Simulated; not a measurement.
# Ag2LaIn, HSE06: a self-consistent calculation at fixed positions

Program: an electronic-structure code (development build), plane waves with its own PAW datasets. The cell is a known structure type with other elements put in, at an estimated volume. It was generated, and needn't be a real material.

## Input

Lengths are in Å, energies in eV and positions fractional. Keys for the starting density, mixing and convergence are left out.

```yaml
crystal:
  lattice:
    - [0.0, 3.475442, 3.475442]
    - [3.475442, 0.0, 3.475442]
    - [3.475442, 3.475442, 0.0]
  atoms:
    - { symbol: Ag, position: [0.25, 0.25, 0.25] }
    - { symbol: Ag, position: [0.75, 0.75, 0.75] }
    - { symbol: La, position: [0.5, 0.5, 0.5] }
    - { symbol: In, position: [0.0, 0.0, 0.0] }
kpoints:
  mp_grid: { grid: [3, 3, 3], shift: [0, 0, 0] }
magnetization:
  spin_polarized: false
scf:
  occupations: { method: fermi_dirac }
hamiltonian:
  pseudopotentials: { kind: paw }
  xc: hse06
basis:
  ecutwfc: 420
```

## Result

The hybrid ran on the mesh above. Its free energy and density were then corrected to a 5×5×5 mesh, by adding the change that a PBE run showed between the two meshes.

- Free energy: -27045.2688 eV per cell, -6761.3172 eV per atom (its zero depends on the PAW datasets)
- Valence electrons: 62
- k-points at the start of the run: 4
- Spin: not polarised

Electrons near each atom are the smooth valence density's integral over a sphere (radii in Å: Ag 1.40, La 1.40, In 1.40). The spheres may overlap, only waves up to 11 Å⁻¹ are summed, and the values aren't ionic charges.

| Atom | Electrons |
|---|---|
| Ag 1 | 18.22 |
| Ag 2 | 18.22 |
| La 3 | 8.30 |
| In 4 | 11.54 |

Long-wave Fourier components of the smooth valence density, as its integral over the cell times exp(-iG·r), in electrons:

| h k l | d, Å | Re | Im |
|---|---|---|---|
| 0 1 0 | 4.013 | 3.42 | 0.00 |
| 1 0 0 | 4.013 | 3.42 | 0.00 |
| 0 0 1 | 4.013 | 3.42 | 0.00 |
| 1 1 1 | 4.013 | 3.42 | 0.00 |
| 0 1 1 | 3.475 | -14.4 | 0.00 |
| 1 0 1 | 3.475 | -14.4 | 0.00 |
| 1 1 0 | 3.475 | -14.4 | 0.00 |
| 1 -1 0 | 2.458 | 30.0 | 0.00 |
| 0 1 -1 | 2.458 | 30.0 | 0.00 |
| 1 0 -1 | 2.458 | 30.0 | 0.00 |
| 1 1 2 | 2.458 | 30.0 | 0.00 |
| 1 2 1 | 2.458 | 30.0 | 0.00 |
| 2 1 1 | 2.458 | 30.0 | 0.00 |
| 1 -1 1 | 2.096 | 3.38 | 0.00 |

This state isn't known to be the ground state.
